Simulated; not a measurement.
# Fe2Nb2O8, PBE: a self-consistent calculation at fixed positions

Program: an electronic-structure code (development build), plane waves with its own PAW datasets. The cell is a slab in vacuum. It was generated, and needn't be a real material.

## Input

Lengths are in Å, energies in eV and positions fractional. Keys for the starting density, mixing and convergence are left out.

```yaml
crystal:
  lattice:
    - [6.669791, 0.0, 0.0]
    - [-0.020767, -3.828972, 0.0]
    - [0.0, 0.0, 21.58781959]
  atoms:
    - { symbol: Fe, position: [0.308488, 8.4e-05, 0.47007727] }
    - { symbol: Fe, position: [0.96977, 0.503011, 0.52984037] }
    - { symbol: Nb, position: [0.829007, 0.9915, 0.41791699] }
    - { symbol: Nb, position: [0.45073, 0.490518, 0.58161878] }
    - { symbol: O, position: [0.000181, 0.997874, 0.50514205] }
    - { symbol: O, position: [0.281836, 0.503539, 0.49222833] }
    - { symbol: O, position: [0.401685, 0.990082, 0.56060807] }
    - { symbol: O, position: [0.871359, 0.49346, 0.4385728] }
    - { symbol: O, position: [0.163377, 0.002492, 0.39374055] }
    - { symbol: O, position: [0.119316, 0.501469, 0.60625945] }
    - { symbol: O, position: [0.562201, 0.007011, 0.43582189] }
    - { symbol: O, position: [0.714919, 0.492135, 0.56259226] }
kpoints:
  mp_grid: { grid: [3, 5, 1], shift: [0.5, 0.0, 0.0] }
magnetization:
  spin_polarized: false
scf:
  occupations: { method: gaussian, width: 0.0168 }
  lower_state_search: "off"
hamiltonian:
  pseudopotentials: { kind: paw }
  xc: pbe
efield:
  axis: 3
  dipole_correction: true
basis:
  ecutwfc: 420
```

## Result

- Free energy: -22601.2475 eV per cell, -1883.4373 eV per atom (its zero depends on the PAW datasets)
- Energy extrapolated to zero smearing: -22601.2444 eV per cell
- Valence electrons: 106
- k-points at the start of the run: 8
- Spin: not polarised

Electrons near each atom are the smooth valence density's integral over a sphere (radii in Å: Fe 1.40, Nb 1.40, O 0.95). The spheres may overlap, only waves up to 11 Å⁻¹ are summed, and the values aren't ionic charges.

| Atom | Electrons |
|---|---|
| Fe 1 | 16.33 |
| Fe 2 | 16.24 |
| Nb 3 | 11.74 |
| Nb 4 | 11.75 |
| O 5 | 5.60 |
| O 6 | 5.60 |
| O 7 | 5.75 |
| O 8 | 5.75 |
| O 9 | 5.48 |
| O 10 | 5.48 |
| O 11 | 5.72 |
| O 12 | 5.74 |

Long-wave Fourier components of the smooth valence density, as its integral over the cell times exp(-iG·r), in electrons:

| h k l | d, Å | Re | Im |
|---|---|---|---|
| 0 0 1 | 21.588 | -96.8 | -0.22 |
| 0 0 2 | 10.794 | 72.5 | 0.37 |
| 0 0 3 | 7.196 | -41.2 | -0.41 |
| 1 0 0 | 6.670 | 8.68 | -10.8 |
| 1 0 1 | 6.372 | -4.45 | 5.76 |
| 1 0 -1 | 6.372 | -11.6 | 14.2 |
| 1 0 2 | 5.674 | 1.06 | -1.59 |
| 1 0 -2 | 5.674 | 12.2 | -14.8 |
| 0 0 4 | 5.397 | 12.2 | 0.33 |
| 1 0 3 | 4.892 | -0.67 | 0.89 |
| 1 0 -3 | 4.892 | -10.6 | 12.8 |
| 0 0 5 | 4.318 | 7.69 | -0.18 |
| 1 0 4 | 4.196 | 4.39 | -5.03 |
| 1 0 -4 | 4.196 | 7.68 | -9.38 |

This state isn't known to be the ground state.
